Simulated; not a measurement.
# PdRb2Cl6, PBE: a self-consistent calculation at fixed positions

Program: an electronic-structure code (development build), plane waves with its own PAW datasets. The cell matches entry 1010889 of the Crystallography Open Database, at 1.045 times its volume per atom.

## Input

Lengths are in Å, energies in eV and positions fractional. Keys for the starting density, mixing and convergence are left out.

```yaml
crystal:
  lattice:
    - [0.0, 5.069382, 5.069382]
    - [5.069382, 0.0, 5.069382]
    - [5.069382, 5.069382, 0.0]
  atoms:
    - { symbol: Pd, position: [0.0, 0.0, 0.0] }
    - { symbol: Rb, position: [0.25, 0.25, 0.25] }
    - { symbol: Rb, position: [0.75, 0.75, 0.75] }
    - { symbol: Cl, position: [0.76, 0.24, 0.24] }
    - { symbol: Cl, position: [0.24, 0.76, 0.24] }
    - { symbol: Cl, position: [0.24, 0.76, 0.76] }
    - { symbol: Cl, position: [0.76, 0.24, 0.76] }
    - { symbol: Cl, position: [0.24, 0.24, 0.76] }
    - { symbol: Cl, position: [0.76, 0.76, 0.24] }
kpoints:
  mp_grid: { grid: [3, 3, 3], shift: [0.0, 0.0, 0.0] }
magnetization:
  spin_polarized: false
scf:
  occupations: { method: fermi_dirac }
  lower_state_search: "off"
hamiltonian:
  pseudopotentials: { kind: paw }
  xc: pbe
basis:
  ecutwfc: 420
```

## Result

- Free energy: -19995.0142 eV per cell, -2221.6682 eV per atom (its zero depends on the PAW datasets)
- Energy extrapolated to zero smearing: -19995.0109 eV per cell
- Valence electrons: 78
- k-points at the start of the run: 4
- Spin: not polarised

Electrons near each atom are the smooth valence density's integral over a sphere (radii in Å: Pd 1.40, Rb 1.40, Cl 1.28). The spheres may overlap, only waves up to 11 Å⁻¹ are summed, and the values aren't ionic charges.

| Atom | Electrons |
|---|---|
| Pd 1 | 17.14 |
| Rb 2 | 7.44 |
| Rb 3 | 7.44 |
| Cl 4 | 6.13 |
| Cl 5 | 6.13 |
| Cl 6 | 6.13 |
| Cl 7 | 6.13 |
| Cl 8 | 6.13 |
| Cl 9 | 6.13 |

Long-wave Fourier components of the smooth valence density, as its integral over the cell times exp(-iG·r), in electrons:

| h k l | d, Å | Re | Im |
|---|---|---|---|
| 0 0 1 | 5.854 | 17.9 | 0.00 |
| 0 1 0 | 5.854 | 17.9 | 0.00 |
| 1 0 0 | 5.854 | 17.9 | 0.00 |
| 1 1 1 | 5.854 | 17.9 | 0.00 |
| 0 1 1 | 5.069 | 13.0 | 0.00 |
| 1 0 1 | 5.069 | 13.0 | 0.00 |
| 1 1 0 | 5.069 | 13.0 | 0.00 |
| 0 1 -1 | 3.585 | 14.4 | 0.00 |
| 1 0 -1 | 3.585 | 14.4 | 0.00 |
| 1 1 2 | 3.585 | 14.4 | 0.00 |
| 1 2 1 | 3.585 | 14.4 | 0.00 |
| 1 -1 0 | 3.585 | 14.4 | 0.00 |
| 2 1 1 | 3.585 | 14.4 | 0.00 |
| 0 1 2 | 3.057 | 11.2 | 0.00 |

This state isn't known to be the ground state.
